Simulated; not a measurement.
# Ge2Ba2Ga2H2, r2SCAN: a self-consistent calculation at fixed positions

Program: an electronic-structure code (development build), plane waves with its own PAW datasets. The cell is strained, with displaced atoms. It was generated, and needn't be a real material.

## Input

Lengths are in Å, energies in eV and positions fractional. Keys for the starting density, mixing and convergence are left out.

```yaml
crystal:
  lattice:
    - [6.489887, 3.833228, -0.025959]
    - [-2.163683, 3.833899, 0.095919]
    - [-0.072961, 0.090484, 5.364376]
  atoms:
    - { symbol: Ge, position: [0.16301, 0.494602, 0.452075] }
    - { symbol: Ge, position: [0.663565, 0.997747, 0.43553] }
    - { symbol: Ba, position: [0.995653, 0.007367, 0.998372] }
    - { symbol: Ba, position: [0.505599, 0.498214, 0.99657] }
    - { symbol: Ga, position: [0.332925, 0.017207, 0.55341] }
    - { symbol: Ga, position: [0.839062, 0.502021, 0.535218] }
    - { symbol: H, position: [0.34014, 0.001524, 0.865378] }
    - { symbol: H, position: [0.849568, 0.49287, 0.874158] }
kpoints:
  mp_grid: { grid: [3, 4, 4], shift: [0.0, 0.0, 0.0] }
magnetization:
  spin_polarized: false
scf:
  occupations: { method: tetrahedron }
  lower_state_search: "off"
hamiltonian:
  pseudopotentials: { kind: paw }
  xc: r2scan
basis:
  ecutwfc: 500
```

## Result

- Free energy: -28151.7692 eV per cell, -3518.9711 eV per atom (its zero depends on the PAW datasets)
- Valence electrons: 76
- k-points at the start of the run: 26
- Spin: not polarised

Electrons near each atom are the smooth valence density's integral over a sphere (radii in Å: Ge 1.40, Ba 1.40, Ga 1.40, H 0.66). The spheres may overlap, only waves up to 11 Å⁻¹ are summed, and the values aren't ionic charges.

| Atom | Electrons |
|---|---|
| Ge 1 | 13.01 |
| Ge 2 | 12.98 |
| Ba 3 | 7.36 |
| Ba 4 | 7.35 |
| Ga 5 | 12.15 |
| Ga 6 | 12.09 |
| H 7 | 0.70 |
| H 8 | 0.68 |

Long-wave Fourier components of the smooth valence density, as its integral over the cell times exp(-iG·r), in electrons:

| h k l | d, Å | Re | Im |
|---|---|---|---|
| 1 0 0 | 7.536 | 0.50 | 0.26 |
| 0 0 1 | 5.361 | -30.1 | -0.73 |
| 0 1 0 | 4.398 | -0.07 | -1.63 |
| 1 0 -1 | 4.383 | -2.77 | 0.61 |
| 1 0 1 | 4.353 | 1.38 | 0.65 |
| 1 1 0 | 3.832 | -14.6 | 0.19 |
| 2 0 0 | 3.768 | -10.7 | -0.13 |
| 1 -1 0 | 3.766 | -11.7 | -0.11 |
| 0 1 1 | 3.475 | 0.99 | 0.80 |
| 0 1 -1 | 3.330 | 0.38 | 0.79 |
| 1 1 1 | 3.169 | 38.3 | -1.72 |
| 1 -1 -1 | 3.143 | 12.8 | -1.83 |
| 2 0 -1 | 3.093 | 35.3 | 1.20 |
| 2 0 1 | 3.072 | 12.0 | 2.16 |

This state isn't known to be the ground state.
